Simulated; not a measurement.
# O4Ir4N4, r2SCAN: a self-consistent calculation at fixed positions

Program: an electronic-structure code (development build), plane waves with its own PAW datasets. The cell is a known structure type with other elements put in, then strained and with its atoms displaced. It was generated, and needn't be a real material.

## Input

Lengths are in Å, energies in eV and positions fractional. Keys for the starting density, mixing and convergence are left out.

```yaml
crystal:
  lattice:
    - [4.918289, 0.024328, 0.054116]
    - [0.024621, 4.900339, 0.029993]
    - [-0.8168, 0.026118, 5.111286]
  atoms:
    - { symbol: O, position: [0.06787, 0.294529, 0.342285] }
    - { symbol: O, position: [0.915355, 0.849595, 0.14659] }
    - { symbol: O, position: [0.933983, 0.659849, 0.663125] }
    - { symbol: O, position: [0.055372, 0.175472, 0.859258] }
    - { symbol: Ir, position: [0.289963, 0.021491, 0.24648] }
    - { symbol: Ir, position: [0.6768, 0.59255, 0.26763] }
    - { symbol: Ir, position: [0.6781, 0.952247, 0.767225] }
    - { symbol: Ir, position: [0.291188, 0.456928, 0.747242] }
    - { symbol: "N", position: [0.445667, 0.74524, 0.490972] }
    - { symbol: "N", position: [0.539595, 0.26629, 0.02823] }
    - { symbol: "N", position: [0.564591, 0.246197, 0.499574] }
    - { symbol: "N", position: [0.429675, 0.753935, 0.984079] }
kpoints:
  mp_grid: { grid: [4, 4, 4], shift: [0.5, 0.5, 0.5] }
magnetization:
  spin_polarized: false
scf:
  occupations: { method: methfessel_paxton, width: 0.1109 }
  lower_state_search: "off"
hamiltonian:
  pseudopotentials: { kind: paw }
  xc: r2scan
basis:
  ecutwfc: 500
```

## Result

- Free energy: -51591.3878 eV per cell, -4299.2823 eV per atom (its zero depends on the PAW datasets)
- Energy extrapolated to zero smearing: -51591.3865 eV per cell
- Valence electrons: 112
- k-points at the start of the run: 32
- Spin: not polarised

Electrons near each atom are the smooth valence density's integral over a sphere (radii in Å: O 0.95, Ir 1.40, N 1.02). The spheres may overlap, only waves up to 11 Å⁻¹ are summed, and the values aren't ionic charges.

| Atom | Electrons |
|---|---|
| O 1 | 5.69 |
| O 2 | 5.76 |
| O 3 | 5.68 |
| O 4 | 5.67 |
| Ir 5 | 16.71 |
| Ir 6 | 16.65 |
| Ir 7 | 16.36 |
| Ir 8 | 16.44 |
| N 9 | 5.23 |
| N 10 | 4.89 |
| N 11 | 4.86 |
| N 12 | 5.16 |

Long-wave Fourier components of the smooth valence density, as its integral over the cell times exp(-iG·r), in electrons:

| h k l | d, Å | Re | Im |
|---|---|---|---|
| 0 0 1 | 5.120 | 0.86 | -0.59 |
| 0 1 0 | 4.900 | 2.83 | 4.86 |
| 1 0 0 | 4.865 | -15.1 | -1.57 |
| 1 0 -1 | 3.818 | 0.66 | -1.37 |
| 0 1 1 | 3.561 | 10.1 | -3.70 |
| 0 1 -1 | 3.519 | 4.88 | 3.32 |
| 1 1 0 | 3.473 | -13.7 | -3.04 |
| 1 -1 0 | 3.432 | 14.9 | 5.11 |
| 1 0 1 | 3.293 | 0.75 | 0.34 |
| 1 1 -1 | 3.012 | 36.3 | 4.68 |
| 1 -1 -1 | 3.011 | 33.3 | 7.17 |
| 1 1 1 | 2.753 | -26.8 | -0.65 |
| 1 -1 1 | 2.714 | -23.1 | -3.70 |
| 0 0 2 | 2.560 | -26.6 | 3.10 |

This state isn't known to be the ground state.
